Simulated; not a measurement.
# Hf2Co4Sn2, r2SCAN: a self-consistent calculation at fixed positions

Program: an electronic-structure code (development build), plane waves with its own PAW datasets. The cell is strained, with displaced atoms. It was generated, and needn't be a real material.

## Input

Lengths are in Å, energies in eV and positions fractional. Keys for the starting density, mixing and convergence are left out.

```yaml
crystal:
  lattice:
    - [-3.049824, 0.053174, 3.088668]
    - [3.105455, -0.069466, 3.144298]
    - [-0.12264, 6.3589, -0.016292]
  atoms:
    - { symbol: Hf, position: [0.992446, 0.983705, 0.011234] }
    - { symbol: Hf, position: [0.513087, 0.488554, 0.504532] }
    - { symbol: Co, position: [0.9724, 0.475694, 0.218662] }
    - { symbol: Co, position: [0.496005, 0.982092, 0.727877] }
    - { symbol: Co, position: [0.08334, 0.493467, 0.752623] }
    - { symbol: Co, position: [0.462258, 0.00974, 0.241412] }
    - { symbol: Sn, position: [0.981507, 0.992207, 0.524379] }
    - { symbol: Sn, position: [0.517475, 0.495784, 0.012158] }
kpoints:
  mp_grid: { grid: [4, 4, 3], shift: [0.0, 0.0, 0.5] }
magnetization:
  spin_polarized: false
scf:
  occupations: { method: methfessel_paxton, width: 0.2583 }
  lower_state_search: "off"
hamiltonian:
  pseudopotentials: { kind: paw }
  xc: r2scan
basis:
  ecutwfc: 500
```

## Result

- Free energy: -64070.1822 eV per cell, -8008.7728 eV per atom (its zero depends on the PAW datasets)
- Energy extrapolated to zero smearing: -64070.1701 eV per cell
- Valence electrons: 148
- k-points at the start of the run: 26
- Spin: not polarised

Electrons near each atom are the smooth valence density's integral over a sphere (radii in Å: Hf 1.40, Co 1.39, Sn 1.40). The spheres may overlap, only waves up to 11 Å⁻¹ are summed, and the values aren't ionic charges.

| Atom | Electrons |
|---|---|
| Hf 1 | 24.17 |
| Hf 2 | 24.16 |
| Co 3 | 16.96 |
| Co 4 | 16.93 |
| Co 5 | 16.94 |
| Co 6 | 16.88 |
| Sn 7 | 12.53 |
| Sn 8 | 12.60 |

Long-wave Fourier components of the smooth valence density, as the integral over the cell of the density times exp(-iG·r), in electrons:

| h k l | d, Å | Re | Im |
|---|---|---|---|
| 0 0 1 | 6.355 | 2.08 | 0.13 |
| 0 1 0 | 4.417 | 0.00 | -1.22 |
| 1 0 0 | 4.339 | -1.72 | -3.55 |
| 0 1 -1 | 3.682 | 19.7 | 2.36 |
| 1 0 1 | 3.625 | 30.5 | -1.96 |
| 0 1 1 | 3.575 | 11.9 | 1.61 |
| 1 0 -1 | 3.544 | 17.7 | 0.96 |
| 0 0 2 | 3.178 | 1.98 | -17.2 |
| 1 1 0 | 3.116 | 2.97 | 0.99 |
| 1 -1 0 | 3.075 | 2.95 | -0.30 |
| 1 -1 1 | 2.812 | -13.1 | 0.94 |
| 1 1 -1 | 2.803 | 8.65 | -0.28 |
| 1 1 1 | 2.793 | -11.6 | 0.61 |
| 1 -1 -1 | 2.727 | 10.2 | -1.37 |

This state isn't known to be the ground state. Spin polarisation was switched off, and a magnetic state may lie much lower.
